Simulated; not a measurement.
# Rh3Ti3Ge3, a composed functional: a self-consistent calculation at fixed positions

Program: an electronic-structure code (development build), plane waves with its own PAW datasets. The cell is a known structure type with other elements put in, at an estimated volume. It was generated, and needn't be a real material.

## Input

Lengths are in Å, energies in eV and positions fractional. Keys for the starting density, mixing and convergence are left out.

```yaml
crystal:
  lattice:
    - [6.599325, 0.0, 0.0]
    - [-3.299662, 5.715187, 0.0]
    - [0.0, 0.0, 3.697741]
  atoms:
    - { symbol: Rh, position: [0.2585, 0.0, 0.5] }
    - { symbol: Rh, position: [0.7415, 0.7415, 0.5] }
    - { symbol: Rh, position: [0.0, 0.2585, 0.5] }
    - { symbol: Ti, position: [0.5863, 0.0, 0.0] }
    - { symbol: Ti, position: [0.4137, 0.4137, 0.0] }
    - { symbol: Ti, position: [0.0, 0.5863, 0.0] }
    - { symbol: Ge, position: [0.33333, 0.66667, 0.5] }
    - { symbol: Ge, position: [0.66667, 0.33333, 0.5] }
    - { symbol: Ge, position: [0.0, 0.0, 0.0] }
kpoints:
  mp_grid: { grid: [3, 3, 5], shift: [0.0, 0.0, 0.0] }
magnetization:
  spin_polarized: false
scf:
  occupations: { method: cold, width: 0.1306 }
  lower_state_search: "off"
hamiltonian:
  pseudopotentials: { kind: paw }
  xc: { exchange: rpbe, correlation: pbe }
basis:
  ecutwfc: 420
```

## Result

- Free energy: -39651.9354 eV per cell, -4405.7706 eV per atom (its zero depends on the PAW datasets)
- Energy extrapolated to zero smearing: -39651.9288 eV per cell
- Valence electrons: 129
- k-points at the start of the run: 9
- Spin: not polarised

Electrons near each atom are the smooth valence density's integral over a sphere (radii in Å: Rh 1.40, Ti 1.40, Ge 1.40). The spheres may overlap, only waves up to 11 Å⁻¹ are summed, and the values aren't ionic charges.

| Atom | Electrons |
|---|---|
| Rh 1 | 16.46 |
| Rh 2 | 16.46 |
| Rh 3 | 16.46 |
| Ti 4 | 10.80 |
| Ti 5 | 10.80 |
| Ti 6 | 10.80 |
| Ge 7 | 13.45 |
| Ge 8 | 13.45 |
| Ge 9 | 13.48 |

Long-wave Fourier components of the smooth valence density, as the integral over the cell of the density times exp(-iG·r), in electrons:

| h k l | d, Å | Re | Im |
|---|---|---|---|
| 0 1 0 | 5.715 | 5.93 | 0.00 |
| 1 0 0 | 5.715 | 5.93 | 0.00 |
| 1 -1 0 | 5.715 | 5.93 | 0.00 |
| 0 0 1 | 3.698 | -22.8 | 0.00 |
| 1 1 0 | 3.300 | 8.14 | -9.42 |
| 1 -2 0 | 3.300 | 8.14 | -9.42 |
| 2 -1 0 | 3.300 | 8.14 | 9.42 |
| 0 1 1 | 3.105 | 4.57 | 0.00 |
| 0 1 -1 | 3.105 | 4.57 | 0.00 |
| 1 0 1 | 3.105 | 4.57 | 0.00 |
| 1 0 -1 | 3.105 | 4.57 | 0.00 |
| 1 -1 1 | 3.105 | 4.57 | 0.00 |
| 1 -1 -1 | 3.105 | 4.57 | 0.00 |
| 0 2 0 | 2.858 | 3.22 | 0.00 |

This state isn't known to be the ground state.
